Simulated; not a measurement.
# BOH, r2SCAN: a self-consistent calculation at fixed positions

Program: an electronic-structure code (development build), plane waves with its own PAW datasets. The system is an isolated atom, molecule or cluster in a periodic box.

## Input

Lengths are in Å, energies in eV and positions fractional. Keys for the starting density, mixing and convergence are left out.

```yaml
crystal:
  lattice:
    - [10.930008, 0.0, 0.0]
    - [0.0, 10.956606, 0.0]
    - [0.0, 0.0, 12.729661]
  atoms:
    - { symbol: B, position: [0.504477731, 0.499955062, 0.497198402] }
    - { symbol: O, position: [0.524563185, 0.525717354, 0.591777983] }
    - { symbol: H, position: [0.475436815, 0.474282646, 0.408222017] }
kpoints:
  mp_grid: { grid: [1, 1, 1], shift: [0.0, 0.0, 0.0] }
magnetization:
  spin_polarized: false
scf:
  occupations: { method: fermi_dirac }
  lower_state_search: "off"
hamiltonian:
  pseudopotentials: { kind: paw }
  xc: r2scan
basis:
  ecutwfc: 500
```

## Result

- Free energy: -740.5708 eV per cell, -246.8569 eV per atom (its zero depends on the PAW datasets)
- Energy extrapolated to zero smearing: -740.5708 eV per cell
- Valence electrons: 10
- k-points at the start of the run: 1
- Spin: not polarised

Electrons near each atom are the smooth valence density's integral over a sphere (radii in Å: B 1.15, O 0.95, H 0.66). The spheres may overlap, only waves up to 11 Å⁻¹ are summed, and the values aren't ionic charges.

| Atom | Electrons |
|---|---|
| B 1 | 3.99 |
| O 2 | 5.78 |
| H 3 | 0.74 |

Long-wave Fourier components of the smooth valence density, as its integral over the cell times exp(-iG·r), in electrons:

| h k l | d, Å | Re | Im |
|---|---|---|---|
| 0 0 1 | 12.730 | -8.55 | 2.88 |
| 0 1 0 | 10.957 | -9.54 | 0.86 |
| 1 0 0 | 10.930 | -9.54 | 0.89 |
| 0 1 1 | 8.304 | 7.54 | -3.46 |
| 0 1 -1 | 8.304 | 8.78 | 2.06 |
| 1 0 1 | 8.293 | 7.58 | -3.49 |
| 1 0 -1 | 8.293 | 8.75 | 2.03 |
| 1 1 0 | 7.738 | 8.94 | -1.67 |
| 1 -1 0 | 7.738 | 9.28 | -0.03 |
| 1 1 1 | 6.612 | -6.49 | 3.95 |
| 1 1 -1 | 6.612 | -8.81 | -1.20 |
| 1 -1 1 | 6.612 | -7.96 | 2.74 |
| 1 -1 -1 | 6.612 | -7.91 | -2.69 |
| 0 0 2 | 6.365 | 4.93 | -4.51 |

This state isn't known to be the ground state.
